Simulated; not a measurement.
# Cs2B, PBEsol: a self-consistent calculation at fixed positions

Program: an electronic-structure code (development build), plane waves with its own PAW datasets. The cell is a known structure type with other elements put in, at an estimated volume. It was generated, and needn't be a real material.

## Input

Lengths are in Å, energies in eV and positions fractional. Keys for the starting density, mixing and convergence are left out.

```yaml
crystal:
  lattice:
    - [0.0, 3.742344, 3.742344]
    - [3.742344, 0.0, 3.742344]
    - [3.742344, 3.742344, 0.0]
  atoms:
    - { symbol: Cs, position: [0.25, 0.25, 0.25] }
    - { symbol: Cs, position: [0.75, 0.75, 0.75] }
    - { symbol: B, position: [0.0, 0.0, 0.0] }
kpoints:
  mp_grid: { grid: [4, 4, 4], shift: [0.0, 0.0, 0.0] }
magnetization:
  spin_polarized: false
scf:
  occupations: { method: fermi_dirac, width: 0.0144 }
  lower_state_search: "off"
hamiltonian:
  pseudopotentials: { kind: paw }
  xc: pbesol
basis:
  ecutwfc: 420
```

## Result

- Free energy: -11320.2356 eV per cell, -3773.4119 eV per atom (its zero depends on the PAW datasets)
- Energy extrapolated to zero smearing: -11320.2352 eV per cell
- Valence electrons: 21
- k-points at the start of the run: 8
- Spin: not polarised

Electrons near each atom are the smooth valence density's integral over a sphere (radii in Å: Cs 1.40, B 1.15). The spheres may overlap, only waves up to 11 Å⁻¹ are summed, and the values aren't ionic charges.

| Atom | Electrons |
|---|---|
| Cs 1 | 6.71 |
| Cs 2 | 6.71 |
| B 3 | 2.17 |

Long-wave Fourier components of the smooth valence density, as its integral over the cell times exp(-iG·r), in electrons:

| h k l | d, Å | Re | Im |
|---|---|---|---|
| 0 0 1 | 4.321 | 2.17 | 0.00 |
| 0 1 0 | 4.321 | 2.17 | 0.00 |
| 1 0 0 | 4.321 | 2.17 | 0.00 |
| 1 1 1 | 4.321 | 2.17 | 0.00 |
| 0 1 1 | 3.742 | -6.74 | 0.00 |
| 1 0 1 | 3.742 | -6.74 | 0.00 |
| 1 1 0 | 3.742 | -6.74 | 0.00 |
| 0 1 -1 | 2.646 | 5.31 | 0.00 |
| 1 0 -1 | 2.646 | 5.31 | 0.00 |
| 1 1 2 | 2.646 | 5.31 | 0.00 |
| 1 2 1 | 2.646 | 5.31 | 0.00 |
| 1 -1 0 | 2.646 | 5.31 | 0.00 |
| 2 1 1 | 2.646 | 5.31 | 0.00 |
| 0 1 2 | 2.257 | 0.58 | 0.00 |

This state isn't known to be the ground state.
